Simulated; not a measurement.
# Zn2NaH4Ti2, r2SCAN: a self-consistent calculation at fixed positions

Program: an electronic-structure code (development build), plane waves with its own PAW datasets. The cell is a stack of two films. It was generated, and needn't be a real material.

## Input

Lengths are in Å, energies in eV and positions fractional. Keys for the starting density, mixing and convergence are left out.

```yaml
crystal:
  lattice:
    - [3.610594, 0.066581, 0.019597]
    - [-0.760813, -2.745097, 0.009295]
    - [0.049001, -0.044163, 9.16943]
  atoms:
    - { symbol: Zn, position: [0.36927, 0.294975, 0.23623] }
    - { symbol: Zn, position: [0.863532, 0.322038, 0.406755] }
    - { symbol: Na, position: [0.889101, 0.80941, 0.082248] }
    - { symbol: H, position: [0.364224, 0.914945, 0.694597] }
    - { symbol: H, position: [0.99223, 0.252513, 0.919427] }
    - { symbol: H, position: [0.014075, 0.196995, 0.579338] }
    - { symbol: H, position: [0.675217, 0.56721, 0.793087] }
    - { symbol: Ti, position: [0.689673, 0.552446, 0.640749] }
    - { symbol: Ti, position: [0.313945, 0.924907, 0.857327] }
kpoints:
  mp_grid: { grid: [5, 7, 2], shift: [0.0, 0.0, 0.5] }
magnetization:
  spin_polarized: false
scf:
  occupations: { method: fermi_dirac, width: 0.0612 }
  lower_state_search: "off"
hamiltonian:
  pseudopotentials: { kind: paw }
  xc: r2scan
basis:
  ecutwfc: 500
```

## Result

- Free energy: -13209.4744 eV per cell, -1467.7194 eV per atom (its zero depends on the PAW datasets)
- Energy extrapolated to zero smearing: -13209.4563 eV per cell
- Valence electrons: 61
- k-points at the start of the run: 35
- Spin: not polarised

Electrons near each atom are the smooth valence density's integral over a sphere (radii in Å: Zn 1.40, Na 1.40, H 0.66, Ti 1.40). The spheres may overlap, only waves up to 11 Å⁻¹ are summed, and the values aren't ionic charges.

| Atom | Electrons |
|---|---|
| Zn 1 | 11.35 |
| Zn 2 | 11.53 |
| Na 3 | 8.74 |
| H 4 | 0.85 |
| H 5 | 0.73 |
| H 6 | 0.72 |
| H 7 | 0.88 |
| Ti 8 | 11.55 |
| Ti 9 | 11.33 |

Long-wave Fourier components of the smooth valence density, as its integral over the cell times exp(-iG·r), in electrons:

| h k l | d, Å | Re | Im |
|---|---|---|---|
| 0 0 1 | 9.169 | -1.27 | -1.75 |
| 0 0 2 | 4.584 | -6.65 | 0.87 |
| 1 0 0 | 3.461 | -0.41 | 4.90 |
| 1 0 1 | 3.252 | -1.41 | -15.5 |
| 1 0 -1 | 3.224 | -0.04 | -6.42 |
| 0 0 3 | 3.056 | -0.54 | 0.24 |
| 1 0 2 | 2.780 | 21.1 | 12.0 |
| 1 0 -2 | 2.745 | 3.80 | 8.62 |
| 0 1 0 | 2.731 | -3.64 | -4.43 |
| 0 1 1 | 2.624 | -0.76 | 13.3 |
| 0 1 -1 | 2.610 | 23.8 | 7.85 |
| 1 -1 0 | 2.521 | 4.21 | -12.5 |
| 1 -1 1 | 2.431 | 8.77 | -9.55 |
| 1 -1 -1 | 2.431 | 3.11 | 1.97 |

This state isn't known to be the ground state.
